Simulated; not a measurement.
# F2S2Ho2, a composed functional: a self-consistent calculation at fixed positions

Program: an electronic-structure code (development build), plane waves with its own PAW datasets. The cell is a slab in vacuum. It was generated, and needn't be a real material.

## Input

Lengths are in Å, energies in eV and positions fractional. Keys for the starting density, mixing and convergence are left out.

```yaml
crystal:
  lattice:
    - [7.847077, 0.0, 0.0]
    - [0.127882, 3.770999, 0.0]
    - [0.0, 0.0, 19.63504263]
  atoms:
    - { symbol: F, position: [0.022932, 0.754535, 0.43289949] }
    - { symbol: F, position: [0.138153, 0.27605, 0.52179083] }
    - { symbol: S, position: [0.761475, 0.244298, 0.49441341] }
    - { symbol: S, position: [0.412852, 0.747297, 0.45995797] }
    - { symbol: Ho, position: [0.430815, 0.257633, 0.56710051], spin: 4.0 }
    - { symbol: Ho, position: [0.980494, 0.755561, 0.5613094], spin: 4.0 }
kpoints:
  mp_grid: { grid: [3, 5, 1], shift: [0.0, 0.5, 0.0] }
magnetization:
  spin_polarized: true
scf:
  occupations: { method: fermi_dirac }
hamiltonian:
  pseudopotentials: { kind: paw }
  xc: { exchange: r2scan, correlation: pbe }
efield:
  axis: 3
  dipole_correction: true
basis:
  ecutwfc: 500
```

## Result

- Free energy: -26093.4399 eV per cell, -4348.9067 eV per atom (its zero depends on the PAW datasets)
- Energy extrapolated to zero smearing: -26093.3644 eV per cell
- Valence electrons: 68
- k-points at the start of the run: 8
- Spin: collinear
- Total spin moment of the cell: about 7.5 μB

Electrons near each atom are the smooth valence density's integral over a sphere (radii in Å: F 0.96, S 1.32, Ho 1.40). The spheres may overlap, only waves up to 11 Å⁻¹ are summed, and the values aren't ionic charges. The spin moments are the program's own, from other spheres that don't overlap.

| Atom | Electrons | Spin moment, μB |
|---|---|---|
| F 1 | 6.58 | -0.15 |
| F 2 | 6.72 | 0.00 |
| S 3 | 5.09 | -0.09 |
| S 4 | 4.97 | -0.64 |
| Ho 5 | 18.65 | 3.85 |
| Ho 6 | 18.61 | 3.79 |

Long-wave Fourier components of the smooth valence density, as its integral over the cell times exp(-iG·r), in electrons:

| h k l | d, Å | Re | Im |
|---|---|---|---|
| 0 0 1 | 19.635 | -62.9 | 12.4 |
| 0 0 2 | 9.818 | 49.1 | -21.9 |
| 1 0 0 | 7.843 | 8.72 | -9.40 |
| 1 0 1 | 7.283 | -6.05 | 7.38 |
| 1 0 -1 | 7.283 | -10.6 | 9.67 |
| 0 0 3 | 6.545 | -30.2 | 26.7 |
| 1 0 2 | 6.128 | 3.21 | -4.49 |
| 1 0 -2 | 6.128 | 11.1 | -7.93 |
| 1 0 3 | 5.025 | -0.59 | 1.85 |
| 1 0 -3 | 5.025 | -10.2 | 4.54 |
| 0 0 4 | 4.909 | 10.3 | -26.8 |
| 1 0 4 | 4.161 | -1.68 | -0.25 |
| 1 0 -4 | 4.161 | 8.12 | -0.19 |
| 0 0 5 | 3.927 | 6.81 | 23.0 |

This state isn't known to be the ground state. An open f shell has many self-consistent states, and a run often ends in a higher one.
